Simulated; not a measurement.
# K2TeCl6, PBE: a self-consistent calculation at fixed positions

Program: an electronic-structure code (development build), plane waves with its own PAW datasets. The cell is a known structure type with other elements put in, at an estimated volume. It was generated, and needn't be a real material.

## Input

Lengths are in Å, energies in eV and positions fractional. Keys for the starting density, mixing and convergence are left out.

```yaml
crystal:
  lattice:
    - [0.0, 4.969927, 4.969927]
    - [4.969927, 0.0, 4.969927]
    - [4.969927, 4.969927, 0.0]
  atoms:
    - { symbol: K, position: [0.25, 0.25, 0.25] }
    - { symbol: K, position: [0.75, 0.75, 0.75] }
    - { symbol: Te, position: [0.0, 0.0, 0.0] }
    - { symbol: Cl, position: [0.76, 0.24, 0.24] }
    - { symbol: Cl, position: [0.24, 0.76, 0.24] }
    - { symbol: Cl, position: [0.24, 0.76, 0.76] }
    - { symbol: Cl, position: [0.76, 0.24, 0.76] }
    - { symbol: Cl, position: [0.24, 0.24, 0.76] }
    - { symbol: Cl, position: [0.76, 0.76, 0.24] }
kpoints:
  mp_grid: { grid: [3, 3, 3], shift: [0.0, 0.0, 0.0] }
magnetization:
  spin_polarized: false
scf:
  occupations: { method: fermi_dirac }
  lower_state_search: "off"
hamiltonian:
  pseudopotentials: { kind: paw }
  xc: pbe
total_charge: -1
basis:
  ecutwfc: 420
```

## Result

- Free energy: -16535.2616 eV per cell, -1837.2513 eV per atom (its zero depends on the PAW datasets)
- Energy extrapolated to zero smearing: -16535.2163 eV per cell
- Valence electrons: 77
- k-points at the start of the run: 4
- Spin: not polarised

Electrons near each atom are the smooth valence density's integral over a sphere (radii in Å: K 1.40, Te 1.40, Cl 1.28). The spheres may overlap, only waves up to 11 Å⁻¹ are summed, and the values aren't ionic charges.

| Atom | Electrons |
|---|---|
| K 1 | 7.79 |
| K 2 | 7.79 |
| Te 3 | 14.49 |
| Cl 4 | 6.32 |
| Cl 5 | 6.32 |
| Cl 6 | 6.32 |
| Cl 7 | 6.32 |
| Cl 8 | 6.32 |
| Cl 9 | 6.32 |

Long-wave Fourier components of the smooth valence density, as its integral over the cell times exp(-iG·r), in electrons:

| h k l | d, Å | Re | Im |
|---|---|---|---|
| 0 0 1 | 5.739 | 15.5 | 0.00 |
| 0 1 0 | 5.739 | 15.5 | 0.00 |
| 1 0 0 | 5.739 | 15.5 | 0.00 |
| 1 1 1 | 5.739 | 15.5 | 0.00 |
| 0 1 1 | 4.970 | 10.1 | 0.00 |
| 1 0 1 | 4.970 | 10.1 | 0.00 |
| 1 1 0 | 4.970 | 10.1 | 0.00 |
| 0 1 -1 | 3.514 | 13.4 | 0.00 |
| 1 0 -1 | 3.514 | 13.4 | 0.00 |
| 1 1 2 | 3.514 | 13.4 | 0.00 |
| 1 2 1 | 3.514 | 13.4 | 0.00 |
| 1 -1 0 | 3.514 | 13.4 | 0.00 |
| 2 1 1 | 3.514 | 13.4 | 0.00 |
| 0 1 2 | 2.997 | 8.83 | 0.00 |

This state isn't known to be the ground state.
